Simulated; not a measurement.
# Cu2Eu3Mn2P4, a composed functional: a self-consistent calculation at fixed positions

Program: an electronic-structure code (development build), plane waves with its own PAW datasets. The cell is a known structure type with other elements put in, then strained and with its atoms displaced. It was generated, and needn't be a real material.

## Input

Lengths are in Å, energies in eV and positions fractional. Keys for the starting density, mixing and convergence are left out.

```yaml
crystal:
  lattice:
    - [4.198082, -0.004268, 0.0]
    - [-2.102737, 3.637227, -0.008976]
    - [0.0, -0.037988, 15.312001]
  atoms:
    - { symbol: Cu, position: [0.32994, 0.65732, 0.133531] }
    - { symbol: Cu, position: [0.657347, 0.342314, 0.860429] }
    - { symbol: Eu, position: [0.996279, 0.992492, 0.004697] }
    - { symbol: Mn, position: [0.329915, 0.674777, 0.556229] }
    - { symbol: Mn, position: [0.671543, 0.339714, 0.44423] }
    - { symbol: Eu, position: [0.013663, 0.004418, 0.276529] }
    - { symbol: Eu, position: [0.010803, 0.007569, 0.726875] }
    - { symbol: P, position: [0.335664, 0.678348, 0.864523] }
    - { symbol: P, position: [0.662506, 0.330239, 0.139894] }
    - { symbol: P, position: [0.321022, 0.667054, 0.394218] }
    - { symbol: P, position: [0.66895, 0.336713, 0.602608] }
kpoints:
  mp_grid: { grid: [5, 5, 2], shift: [0.0, 0.0, 0.0] }
magnetization:
  spin_polarized: false
scf:
  occupations: { method: fermi_dirac }
  lower_state_search: "off"
hamiltonian:
  pseudopotentials: { kind: paw }
  xc: { exchange: rpw86, correlation: lda }
basis:
  ecutwfc: 420
```

## Result

- Free energy: -51101.2226 eV per cell, -4645.5657 eV per atom (its zero depends on the PAW datasets)
- Energy extrapolated to zero smearing: -51100.5663 eV per cell
- Valence electrons: 139
- k-points at the start of the run: 26
- Spin: not polarised

Electrons near each atom are the smooth valence density's integral over a sphere (radii in Å: Cu 1.40, Eu 1.40, Mn 1.40, P 1.39). The spheres may overlap, only waves up to 11 Å⁻¹ are summed, and the values aren't ionic charges.

| Atom | Electrons |
|---|---|
| Cu 1 | 18.67 |
| Cu 2 | 18.66 |
| Eu 3 | 14.75 |
| Mn 4 | 14.31 |
| Mn 5 | 14.33 |
| Eu 6 | 14.73 |
| Eu 7 | 14.75 |
| P 8 | 4.63 |
| P 9 | 4.66 |
| P 10 | 4.64 |
| P 11 | 4.64 |

Long-wave Fourier components of the smooth valence density, as its integral over the cell times exp(-iG·r), in electrons:

| h k l | d, Å | Re | Im |
|---|---|---|---|
| 0 0 1 | 15.312 | 6.80 | -0.09 |
| 0 0 2 | 7.656 | 3.31 | -0.45 |
| 0 0 3 | 5.104 | -19.6 | -2.84 |
| 0 0 4 | 3.828 | -6.64 | -4.46 |
| 1 -1 0 | 3.639 | 2.25 | -2.40 |
| 0 1 0 | 3.635 | -0.25 | 0.29 |
| 1 0 0 | 3.632 | 1.11 | -2.17 |
| 1 -1 1 | 3.542 | 23.9 | 0.67 |
| 0 1 -1 | 3.541 | -4.81 | 0.72 |
| 1 -1 -1 | 3.538 | -3.01 | 0.38 |
| 1 0 -1 | 3.536 | 20.2 | 0.98 |
| 0 1 1 | 3.533 | 19.7 | 0.55 |
| 1 0 1 | 3.532 | -5.43 | -1.73 |
| 0 1 -2 | 3.290 | -45.3 | 3.07 |

This state isn't known to be the ground state.
